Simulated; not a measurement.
# Sr2CuO4, PBEsol with spin-orbit coupling: a self-consistent calculation at fixed positions

Program: an electronic-structure code (development build), plane waves with its own PAW datasets. The cell is a known structure type with other elements put in, at an estimated volume. It was generated, and needn't be a real material.

## Input

Lengths are in Å, energies in eV and positions fractional. Keys for the starting density, mixing and convergence are left out.

```yaml
crystal:
  lattice:
    - [0.0, 3.84996987, 0.0]
    - [3.84996987, 0.0, 0.0]
    - [1.92498443, 1.92498443, -6.31991568]
  atoms:
    - { symbol: Sr, position: [0.35438, 0.35438, 0.29124] }
    - { symbol: Sr, position: [0.64562, 0.64562, 0.70876] }
    - { symbol: Cu, position: [0.0, 0.0, 0.0], spin: 1, spin_axis: [0.27974, 0.27974, -0.91842] }
    - { symbol: O, position: [0.5, 0.0, 0.0] }
    - { symbol: O, position: [0.0, 0.5, 0.0] }
    - { symbol: O, position: [0.15778, 0.15778, 0.68444] }
    - { symbol: O, position: [0.84222, 0.84222, 0.31556] }
kpoints:
  mp_grid: { grid: [5, 5, 3], shift: [0.0, 0.0, 0.5] }
magnetization:
  noncollinear: true
  spin_orbit: true
scf:
  occupations: { method: fermi_dirac }
hamiltonian:
  pseudopotentials: { kind: paw_fr }
  xc: pbesol
basis:
  ecutwfc: 420
```

## Result

- Free energy: -15820.9507 eV per cell, -2260.1358 eV per atom (its zero depends on the PAW datasets)
- Energy extrapolated to zero smearing: -15820.8970 eV per cell
- Valence electrons: 63
- k-points at the start of the run: 24
- Spin: spinor wavefunctions, with every site's spin moment under 0.01 μB

Electrons near each atom are the smooth valence density's integral over a sphere (radii in Å: Sr 1.40, Cu 1.40, O 0.95). The spheres may overlap, only waves up to 11 Å⁻¹ are summed, and the values aren't ionic charges.

| Atom | Electrons |
|---|---|
| Sr 1 | 8.10 |
| Sr 2 | 8.10 |
| Cu 3 | 19.54 |
| O 4 | 5.60 |
| O 5 | 5.60 |
| O 6 | 5.55 |
| O 7 | 5.55 |

Long-wave Fourier components of the smooth valence density, as its integral over the cell times exp(-iG·r), in electrons:

| h k l | d, Å | Re | Im |
|---|---|---|---|
| 0 0 1 | 6.320 | 20.3 | 0.00 |
| 0 1 0 | 3.683 | 13.9 | 0.00 |
| 1 0 0 | 3.683 | 13.9 | 0.00 |
| 0 1 1 | 3.683 | 13.9 | 0.00 |
| 1 0 1 | 3.683 | 13.9 | 0.00 |
| 0 0 2 | 3.160 | 8.80 | 0.00 |
| 0 1 -1 | 2.842 | 13.4 | 0.00 |
| 1 0 -1 | 2.842 | 13.4 | 0.00 |
| 0 1 2 | 2.842 | 13.4 | 0.00 |
| 1 0 2 | 2.842 | 13.4 | 0.00 |
| 1 -1 0 | 2.722 | 21.9 | 0.00 |
| 1 1 1 | 2.722 | 21.9 | 0.00 |
| 1 1 0 | 2.500 | 0.29 | 0.00 |
| 1 -1 1 | 2.500 | 0.29 | 0.00 |

This state isn't known to be the ground state.
